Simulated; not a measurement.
# O6B2Ba2, a composed functional: a self-consistent calculation at fixed positions

Program: an electronic-structure code (development build), plane waves with its own PAW datasets. The cell is a known structure type with other elements put in, then strained and with its atoms displaced. It was generated, and needn't be a real material.

## Input

Lengths are in Å, energies in eV and positions fractional. Keys for the starting density, mixing and convergence are left out.

```yaml
crystal:
  lattice:
    - [6.567036, 0.116031, -0.021768]
    - [0.092927, 5.041616, 0.088533]
    - [-1.34393, 0.045867, 4.110477]
  atoms:
    - { symbol: O, position: [0.377985, 0.251126, 0.321267] }
    - { symbol: O, position: [0.619729, 0.751083, 0.68344] }
    - { symbol: B, position: [0.257474, 0.246157, 0.999246] }
    - { symbol: B, position: [0.746328, 0.750564, 0.000387] }
    - { symbol: Ba, position: [0.77817, 0.246107, 0.621078] }
    - { symbol: Ba, position: [0.224966, 0.748531, 0.381197] }
    - { symbol: O, position: [0.170566, 0.023267, 0.841127] }
    - { symbol: O, position: [0.827439, 0.522217, 0.158435] }
    - { symbol: O, position: [0.823644, 0.980625, 0.159531] }
    - { symbol: O, position: [0.176208, 0.479009, 0.835659] }
kpoints:
  mp_grid: { grid: [3, 4, 5], shift: [0.0, 0.5, 0.5] }
magnetization:
  spin_polarized: false
scf:
  occupations: { method: fermi_dirac }
  lower_state_search: "off"
hamiltonian:
  pseudopotentials: { kind: paw }
  xc: { exchange: r2scan, correlation: pbe }
basis:
  ecutwfc: 500
```

## Result

- Free energy: -15660.7576 eV per cell, -1566.0758 eV per atom (its zero depends on the PAW datasets)
- Energy extrapolated to zero smearing: -15660.6304 eV per cell
- Valence electrons: 62
- k-points at the start of the run: 30
- Spin: not polarised

Electrons near each atom are the smooth valence density's integral over a sphere (radii in Å: O 0.95, B 1.15, Ba 1.40). The spheres may overlap, only waves up to 11 Å⁻¹ are summed, and the values aren't ionic charges.

| Atom | Electrons |
|---|---|
| O 1 | 5.84 |
| O 2 | 5.85 |
| B 3 | 5.49 |
| B 4 | 5.59 |
| Ba 5 | 7.48 |
| Ba 6 | 7.48 |
| O 7 | 5.84 |
| O 8 | 5.87 |
| O 9 | 5.82 |
| O 10 | 5.84 |

Long-wave Fourier components of the smooth valence density, as its integral over the cell times exp(-iG·r), in electrons:

| h k l | d, Å | Re | Im |
|---|---|---|---|
| 1 0 0 | 6.230 | 4.56 | -0.04 |
| 0 1 0 | 5.037 | 0.17 | -0.09 |
| 0 0 1 | 4.104 | 2.24 | 0.21 |
| 1 0 -1 | 4.065 | 5.06 | 0.27 |
| 1 1 0 | 4.006 | -2.50 | 0.18 |
| 1 -1 0 | 3.833 | 2.85 | 0.50 |
| 0 1 1 | 3.237 | -0.97 | 0.10 |
| 1 -1 -1 | 3.171 | 14.8 | -0.35 |
| 1 1 -1 | 3.156 | -14.3 | -0.31 |
| 0 1 -1 | 3.129 | 1.36 | 0.04 |
| 2 0 0 | 3.115 | -19.8 | 0.13 |
| 1 0 1 | 3.019 | 9.64 | 0.33 |
| 2 0 -1 | 2.972 | -22.4 | -0.24 |
| 2 1 0 | 2.704 | 8.57 | -0.20 |

This state isn't known to be the ground state.
